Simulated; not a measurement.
# O6H6Y2, r2SCAN: a self-consistent calculation at fixed positions

Program: an electronic-structure code (development build), plane waves with its own PAW datasets. The cell is strained, with displaced atoms. It was generated, and needn't be a real material.

## Input

Lengths are in Å, energies in eV and positions fractional. Keys for the starting density, mixing and convergence are left out.

```yaml
crystal:
  lattice:
    - [6.337532, 0.010151, 0.020501]
    - [-3.159974, 5.552712, -0.029044]
    - [0.011605, -0.012283, 3.639614]
  atoms:
    - { symbol: O, position: [0.39125, 0.308121, 0.252443] }
    - { symbol: O, position: [0.076875, 0.392029, 0.753835] }
    - { symbol: O, position: [0.694431, 0.089283, 0.24498] }
    - { symbol: O, position: [0.612184, 0.68825, 0.754239] }
    - { symbol: O, position: [0.9089, 0.603674, 0.242958] }
    - { symbol: O, position: [0.307788, 0.906576, 0.744096] }
    - { symbol: H, position: [0.27087, 0.1377, 0.26916] }
    - { symbol: H, position: [0.109927, 0.266938, 0.725152] }
    - { symbol: H, position: [0.841815, 0.104197, 0.248778] }
    - { symbol: H, position: [0.749794, 0.867688, 0.746215] }
    - { symbol: H, position: [0.884099, 0.746862, 0.261327] }
    - { symbol: H, position: [0.152853, 0.902475, 0.749144] }
    - { symbol: "Y", position: [0.335478, 0.654162, 0.251038] }
    - { symbol: "Y", position: [0.661393, 0.327011, 0.754027] }
kpoints:
  mp_grid: { grid: [3, 3, 5], shift: [0.5, 0.5, 0.5] }
magnetization:
  spin_polarized: false
scf:
  occupations: { method: methfessel_paxton, width: 0.2223 }
  lower_state_search: "off"
hamiltonian:
  pseudopotentials: { kind: paw }
  xc: r2scan
basis:
  ecutwfc: 500
```

## Result

- Free energy: -11239.7417 eV per cell, -802.8387 eV per atom (its zero depends on the PAW datasets)
- Energy extrapolated to zero smearing: -11239.7417 eV per cell
- Valence electrons: 64
- k-points at the start of the run: 23
- Spin: not polarised

Electrons near each atom are the smooth valence density's integral over a sphere (radii in Å: O 0.95, H 0.66, Y 1.40). The spheres may overlap, only waves up to 11 Å⁻¹ are summed, and the values aren't ionic charges.

| Atom | Electrons |
|---|---|
| O 1 | 5.88 |
| O 2 | 5.92 |
| O 3 | 5.96 |
| O 4 | 5.81 |
| O 5 | 5.83 |
| O 6 | 5.87 |
| H 7 | 1.04 |
| H 8 | 1.19 |
| H 9 | 1.29 |
| H 10 | 0.89 |
| H 11 | 0.98 |
| H 12 | 1.06 |
| Y 13 | 8.68 |
| Y 14 | 8.71 |

Long-wave Fourier components of the smooth valence density, as its integral over the cell times exp(-iG·r), in electrons:

| h k l | d, Å | Re | Im |
|---|---|---|---|
| 0 1 0 | 5.558 | -10.1 | -0.57 |
| 1 0 0 | 5.513 | -9.65 | 0.55 |
| 1 -1 0 | 5.498 | -9.19 | 0.18 |
| 0 0 1 | 3.639 | 0.28 | -0.01 |
| 1 1 0 | 3.203 | 0.11 | 0.35 |
| 1 -2 0 | 3.194 | -0.60 | -1.14 |
| 2 -1 0 | 3.169 | -0.23 | 0.16 |
| 0 1 -1 | 3.054 | -1.16 | -0.42 |
| 1 -1 1 | 3.047 | 1.23 | -0.68 |
| 1 0 1 | 3.041 | -1.00 | 0.94 |
| 0 1 1 | 3.035 | 0.45 | 0.39 |
| 1 0 -1 | 3.034 | 1.23 | 0.47 |
| 1 -1 -1 | 3.022 | -1.57 | 0.79 |
| 0 2 0 | 2.779 | -6.12 | -0.46 |

This state isn't known to be the ground state.
